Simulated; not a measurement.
# N2W2, PBE with spin-orbit coupling: a self-consistent calculation at fixed positions

Program: an electronic-structure code (development build), plane waves with its own PAW datasets. The cell matches entry 1539264 of the Crystallography Open Database, at 1.029 times its volume per atom.

## Input

Lengths are in Å, energies in eV and positions fractional. Keys for the starting density, mixing and convergence are left out.

```yaml
crystal:
  lattice:
    - [0.0, 5.05402, 0.0]
    - [2.917944, 0.0, 0.0]
    - [0.0, 0.0, 2.857364]
  atoms:
    - { symbol: "N", position: [0.0, 0.0, 0.0] }
    - { symbol: "N", position: [0.5, 0.5, 0.0] }
    - { symbol: W, position: [0.33335, 0.99995, 0.5], spin: 1, spin_axis: [0.0, 0.0, 1.0] }
    - { symbol: W, position: [0.83335, 0.49995, 0.5], spin: 1, spin_axis: [0.0, 0.0, 1.0] }
kpoints:
  mp_grid: { grid: [4, 6, 6], shift: [0.5, 0.5, 0.0] }
magnetization:
  noncollinear: true
  spin_orbit: true
scf:
  occupations: { method: fermi_dirac, width: 0.0953 }
hamiltonian:
  pseudopotentials: { kind: paw_fr }
  xc: pbe
basis:
  ecutwfc: 420
```

## Result

- Free energy: -21587.1762 eV per cell, -5396.7941 eV per atom (its zero depends on the PAW datasets)
- Energy extrapolated to zero smearing: -21587.1447 eV per cell
- Valence electrons: 38
- k-points at the start of the run: 96
- Spin: spinor wavefunctions, with every site's spin moment under 0.01 μB

Electrons near each atom are the smooth valence density's integral over a sphere (radii in Å: N 1.02, W 1.40). The spheres may overlap, only waves up to 11 Å⁻¹ are summed, and the values aren't ionic charges.

| Atom | Electrons |
|---|---|
| N 1 | 5.03 |
| N 2 | 5.03 |
| W 3 | 12.83 |
| W 4 | 12.83 |

Long-wave Fourier components of the smooth valence density, as its integral over the cell times exp(-iG·r), in electrons:

| h k l | d, Å | Re | Im |
|---|---|---|---|
| 0 0 1 | 2.857 | -7.58 | 0.00 |
| 1 1 0 | 2.527 | -0.18 | -10.0 |
| 1 -1 0 | 2.527 | -0.19 | -10.0 |
| 2 0 0 | 2.527 | -0.18 | 10.0 |
| 1 1 1 | 1.893 | 7.23 | 5.97 |
| 1 1 -1 | 1.893 | 7.23 | 5.97 |
| 1 -1 1 | 1.893 | 7.24 | 5.97 |
| 1 -1 -1 | 1.893 | 7.24 | 5.97 |
| 2 0 1 | 1.893 | 7.24 | -5.98 |
| 2 0 -1 | 1.893 | 7.24 | -5.98 |
| 0 2 0 | 1.459 | 5.20 | 0.00 |
| 3 1 0 | 1.459 | 5.20 | 0.00 |
| 3 -1 0 | 1.459 | 5.20 | 0.00 |
| 0 0 2 | 1.429 | 5.07 | 0.00 |

This state isn't known to be the ground state.
